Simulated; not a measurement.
# Cl8Sm4, a composed functional: a self-consistent calculation at fixed positions

Program: an electronic-structure code (development build), plane waves with its own PAW datasets. The cell is a slab in vacuum. It was generated, and needn't be a real material.

## Input

Lengths are in Å, energies in eV and positions fractional. Keys for the starting density, mixing and convergence are left out.

```yaml
crystal:
  lattice:
    - [4.485605, 0.0, 0.0]
    - [-0.07655, 7.559258, 0.0]
    - [0.0, 0.0, 16.294508]
  atoms:
    - { symbol: Cl, position: [0.23363, 0.967165, 0.188112] }
    - { symbol: Cl, position: [0.71475, 0.018258, 0.361934] }
    - { symbol: Cl, position: [0.744797, 0.537235, 0.461571] }
    - { symbol: Cl, position: [0.258511, 0.485475, 0.08901] }
    - { symbol: Cl, position: [0.299572, 0.829225, 0.515808] }
    - { symbol: Cl, position: [0.753435, 0.157507, 0.047582] }
    - { symbol: Cl, position: [0.794854, 0.634775, 0.239383] }
    - { symbol: Cl, position: [0.267627, 0.391208, 0.322162] }
    - { symbol: Sm, position: [0.294315, 0.759001, 0.33458] }
    - { symbol: Sm, position: [0.729575, 0.253922, 0.21109] }
    - { symbol: Sm, position: [0.745483, 0.746788, 0.066006] }
    - { symbol: Sm, position: [0.304216, 0.243854, 0.490409] }
kpoints:
  mp_grid: { grid: [4, 3, 1], shift: [0.0, 0.0, 0.0] }
magnetization:
  spin_polarized: false
scf:
  occupations: { method: cold, width: 0.0103 }
  lower_state_search: "off"
hamiltonian:
  pseudopotentials: { kind: paw }
  xc: { exchange: slater, correlation: pbe }
basis:
  ecutwfc: 420
```

## Result

- Free energy: -40115.5402 eV per cell, -3342.9617 eV per atom (its zero depends on the PAW datasets)
- Energy extrapolated to zero smearing: -40115.5388 eV per cell
- Valence electrons: 120
- k-points at the start of the run: 7
- Spin: not polarised

Electrons near each atom are the smooth valence density's integral over a sphere (radii in Å: Cl 1.28, Sm 1.40). The spheres may overlap, only waves up to 11 Å⁻¹ are summed, and the values aren't ionic charges.

| Atom | Electrons |
|---|---|
| Cl 1 | 6.12 |
| Cl 2 | 6.14 |
| Cl 3 | 6.08 |
| Cl 4 | 6.10 |
| Cl 5 | 6.09 |
| Cl 6 | 6.13 |
| Cl 7 | 6.19 |
| Cl 8 | 6.17 |
| Sm 9 | 13.64 |
| Sm 10 | 13.60 |
| Sm 11 | 13.61 |
| Sm 12 | 13.58 |

Long-wave Fourier components of the smooth valence density, as its integral over the cell times exp(-iG·r), in electrons:

| h k l | d, Å | Re | Im |
|---|---|---|---|
| 0 0 1 | 16.294 | -10.9 | -66.9 |
| 0 0 2 | 8.147 | 8.58 | -4.76 |
| 0 1 0 | 7.559 | -1.77 | 2.54 |
| 0 1 1 | 6.857 | 2.68 | 8.09 |
| 0 1 -1 | 6.857 | -3.00 | 4.31 |
| 0 1 2 | 5.541 | -4.01 | -0.02 |
| 0 1 -2 | 5.541 | 3.49 | 0.24 |
| 0 0 3 | 5.431 | -7.08 | -11.6 |
| 1 0 0 | 4.485 | -10.6 | 1.02 |
| 0 1 3 | 4.411 | 9.98 | 22.9 |
| 0 1 -3 | 4.411 | -8.82 | 18.7 |
| 1 0 1 | 4.324 | 12.9 | 31.0 |
| 1 0 -1 | 4.324 | 2.20 | 23.0 |
| 0 0 4 | 4.074 | 15.3 | -15.1 |

This state isn't known to be the ground state.
